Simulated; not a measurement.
# Fe2Ge2Y, PBE: a self-consistent calculation at fixed positions

Program: an electronic-structure code (development build), plane waves with its own PAW datasets. The cell is a known structure type with other elements put in, then strained and with its atoms displaced. It was generated, and needn't be a real material.

## Input

Lengths are in Å, energies in eV and positions fractional. Keys for the starting density, mixing and convergence are left out.

```yaml
crystal:
  lattice:
    - [0.034445, 4.068092, -0.023345]
    - [4.065835, 0.034445, 0.010666]
    - [2.036011, 2.082192, -5.411242]
  atoms:
    - { symbol: Fe, position: [0.745638, 0.259709, 0.497325] }
    - { symbol: Fe, position: [0.255108, 0.746509, 0.506831] }
    - { symbol: Ge, position: [0.383076, 0.373897, 0.249471] }
    - { symbol: Ge, position: [0.623863, 0.6257, 0.74767] }
    - { symbol: "Y", position: [0.01046, 0.007168, 0.993151] }
kpoints:
  mp_grid: { grid: [5, 5, 4], shift: [0.0, 0.5, 0.0] }
magnetization:
  spin_polarized: false
scf:
  occupations: { method: fermi_dirac, width: 0.0774 }
  lower_state_search: "off"
hamiltonian:
  pseudopotentials: { kind: paw }
  xc: pbe
basis:
  ecutwfc: 420
```

## Result

- Free energy: -21401.4147 eV per cell, -4280.2829 eV per atom (its zero depends on the PAW datasets)
- Energy extrapolated to zero smearing: -21401.3431 eV per cell
- Valence electrons: 71
- k-points at the start of the run: 51
- Spin: not polarised

Electrons near each atom are the smooth valence density's integral over a sphere (radii in Å: Fe 1.40, Ge 1.40, Y 1.40). The spheres may overlap, only waves up to 11 Å⁻¹ are summed, and the values aren't ionic charges.

| Atom | Electrons |
|---|---|
| Fe 1 | 15.70 |
| Fe 2 | 15.70 |
| Ge 3 | 13.17 |
| Ge 4 | 13.21 |
| Y 5 | 8.81 |

Long-wave Fourier components of the smooth valence density, as the integral over the cell of the density times exp(-iG·r), in electrons:

| h k l | d, Å | Re | Im |
|---|---|---|---|
| 0 0 1 | 5.405 | -20.4 | 0.74 |
| 1 0 1 | 3.821 | -6.71 | 0.01 |
| 0 1 0 | 3.812 | -9.80 | -0.30 |
| 0 1 1 | 3.798 | -8.51 | -0.18 |
| 1 0 0 | 3.792 | -10.0 | -0.09 |
| 1 1 1 | 2.900 | 1.50 | 0.23 |
| 1 -1 0 | 2.851 | 1.48 | -0.92 |
| 1 0 2 | 2.713 | 16.0 | 0.10 |
| 0 1 -1 | 2.704 | 19.1 | -0.51 |
| 0 0 2 | 2.702 | 7.64 | -0.50 |
| 0 1 2 | 2.689 | 17.8 | 0.42 |
| 1 0 -1 | 2.682 | 16.9 | -0.88 |
| 1 1 2 | 2.560 | 24.2 | -1.10 |
| 1 1 0 | 2.551 | 25.2 | -0.92 |

This state isn't known to be the ground state. Spin polarisation was switched off, and a magnetic state may lie much lower.
